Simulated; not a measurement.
# P6B6O24, PBE: a self-consistent calculation at fixed positions

Program: an electronic-structure code (development build), plane waves with its own PAW datasets. The cell is a slab in vacuum. It was generated, and needn't be a real material.

## Input

Lengths are in Å, energies in eV and positions fractional. Keys for the starting density, mixing and convergence are left out.

```yaml
crystal:
  lattice:
    - [4.412344, 0.0, 0.0]
    - [-0.05144, -6.058557, 0.0]
    - [0.0, 0.0, 29.18364361]
  atoms:
    - { symbol: P, position: [0.687011, 0.34784, 0.32191211] }
    - { symbol: P, position: [0.211892, 0.854226, 0.40022619] }
    - { symbol: P, position: [0.761031, 0.35681, 0.47499353] }
    - { symbol: P, position: [0.289197, 0.873835, 0.55332181] }
    - { symbol: P, position: [0.804416, 0.380358, 0.62845453] }
    - { symbol: P, position: [0.381885, 0.877763, 0.70874096] }
    - { symbol: B, position: [0.183943, 0.61041, 0.31657863] }
    - { symbol: B, position: [0.714777, 0.112298, 0.39530741] }
    - { symbol: B, position: [0.255268, 0.610208, 0.47213908] }
    - { symbol: B, position: [0.809123, 0.115261, 0.55578162] }
    - { symbol: B, position: [0.302421, 0.641716, 0.62996536] }
    - { symbol: B, position: [0.887073, 0.135474, 0.70791824] }
    - { symbol: O, position: [0.486712, 0.543824, 0.30843252] }
    - { symbol: O, position: [0.011347, 0.061015, 0.38344316] }
    - { symbol: O, position: [0.542981, 0.561327, 0.46317192] }
    - { symbol: O, position: [0.079721, 0.058741, 0.54003787] }
    - { symbol: O, position: [0.608656, 0.575613, 0.62197978] }
    - { symbol: O, position: [0.162018, 0.087821, 0.69993015] }
    - { symbol: O, position: [0.020665, 0.424094, 0.30984385] }
    - { symbol: O, position: [0.546492, 0.91948, 0.38535114] }
    - { symbol: O, position: [0.099052, 0.429967, 0.46443443] }
    - { symbol: O, position: [0.626274, 0.912654, 0.54097514] }
    - { symbol: O, position: [0.1748, 0.438894, 0.62034186] }
    - { symbol: O, position: [0.69988, 0.929326, 0.69723373] }
    - { symbol: O, position: [0.590593, 0.159011, 0.29125904] }
    - { symbol: O, position: [0.125297, 0.652775, 0.36740093] }
    - { symbol: O, position: [0.682502, 0.174215, 0.44748084] }
    - { symbol: O, position: [0.2271, 0.652675, 0.52175321] }
    - { symbol: O, position: [0.751216, 0.163853, 0.60236405] }
    - { symbol: O, position: [0.286094, 0.701884, 0.67913385] }
    - { symbol: O, position: [0.105843, 0.792532, 0.29243794] }
    - { symbol: O, position: [0.637469, 0.293079, 0.36596869] }
    - { symbol: O, position: [0.18912, 0.803916, 0.44687551] }
    - { symbol: O, position: [0.711031, 0.298298, 0.52505246] }
    - { symbol: O, position: [0.257021, 0.809359, 0.60525696] }
    - { symbol: O, position: [0.752224, 0.312643, 0.68407687] }
kpoints:
  mp_grid: { grid: [4, 3, 1], shift: [0.5, 0.0, 0.0] }
magnetization:
  spin_polarized: false
scf:
  occupations: { method: fermi_dirac, width: 0.042 }
  lower_state_search: "off"
hamiltonian:
  pseudopotentials: { kind: paw }
  xc: pbe
efield:
  axis: 3
  dipole_correction: true
  amplitude: 0.1
basis:
  ecutwfc: 420
```

## Result

- Free energy: -19091.3370 eV per cell, -530.3149 eV per atom (its zero depends on the PAW datasets)
- Energy extrapolated to zero smearing: -19091.2858 eV per cell
- Valence electrons: 192
- k-points at the start of the run: 6
- Spin: not polarised

Electrons near each atom are the smooth valence density's integral over a sphere (radii in Å: P 1.39, B 1.15, O 0.95). The spheres may overlap, only waves up to 11 Å⁻¹ are summed, and the values aren't ionic charges.

| Atom | Electrons |
|---|---|
| P 1 | 10.85 |
| P 2 | 9.65 |
| P 3 | 10.00 |
| P 4 | 9.15 |
| P 5 | 8.69 |
| P 6 | 8.91 |
| B 7 | 5.93 |
| B 8 | 5.32 |
| B 9 | 6.38 |
| B 10 | 5.53 |
| B 11 | 6.34 |
| B 12 | 5.06 |
| O 13 | 6.03 |
| O 14 | 6.02 |
| O 15 | 6.10 |
| O 16 | 6.17 |
| O 17 | 6.12 |
| O 18 | 6.10 |
| O 19 | 6.06 |
| O 20 | 6.03 |
| O 21 | 6.14 |
| O 22 | 5.98 |
| O 23 | 5.97 |
| O 24 | 6.05 |
| O 25 | 5.72 |
| O 26 | 5.93 |
| O 27 | 6.12 |
| O 28 | 5.94 |
| O 29 | 6.06 |
| O 30 | 6.15 |
| O 31 | 5.56 |
| O 32 | 6.29 |
| O 33 | 6.23 |
| O 34 | 6.05 |
| O 35 | 6.18 |
| O 36 | 5.92 |

Long-wave Fourier components of the smooth valence density, as its integral over the cell times exp(-iG·r), in electrons:

| h k l | d, Å | Re | Im |
|---|---|---|---|
| 0 0 1 | 29.184 | -130 | -0.90 |
| 0 0 2 | 14.592 | 12.6 | 0.88 |
| 0 0 3 | 9.728 | 43.0 | 0.03 |
| 0 0 4 | 7.296 | -13.1 | -0.41 |
| 0 1 0 | 6.059 | -0.06 | 0.22 |
| 0 1 1 | 5.932 | -1.04 | 10.1 |
| 0 1 -1 | 5.932 | 3.80 | -11.1 |
| 0 0 5 | 5.837 | -26.3 | -0.50 |
| 0 1 2 | 5.595 | 0.74 | -2.31 |
| 0 1 -2 | 5.595 | -3.38 | 4.32 |
| 0 1 3 | 5.143 | -2.41 | -11.4 |
| 0 1 -3 | 5.143 | -2.96 | 10.3 |
| 0 0 6 | 4.864 | 16.8 | 1.28 |
| 0 1 4 | 4.661 | 0.32 | 4.40 |

This state isn't known to be the ground state.
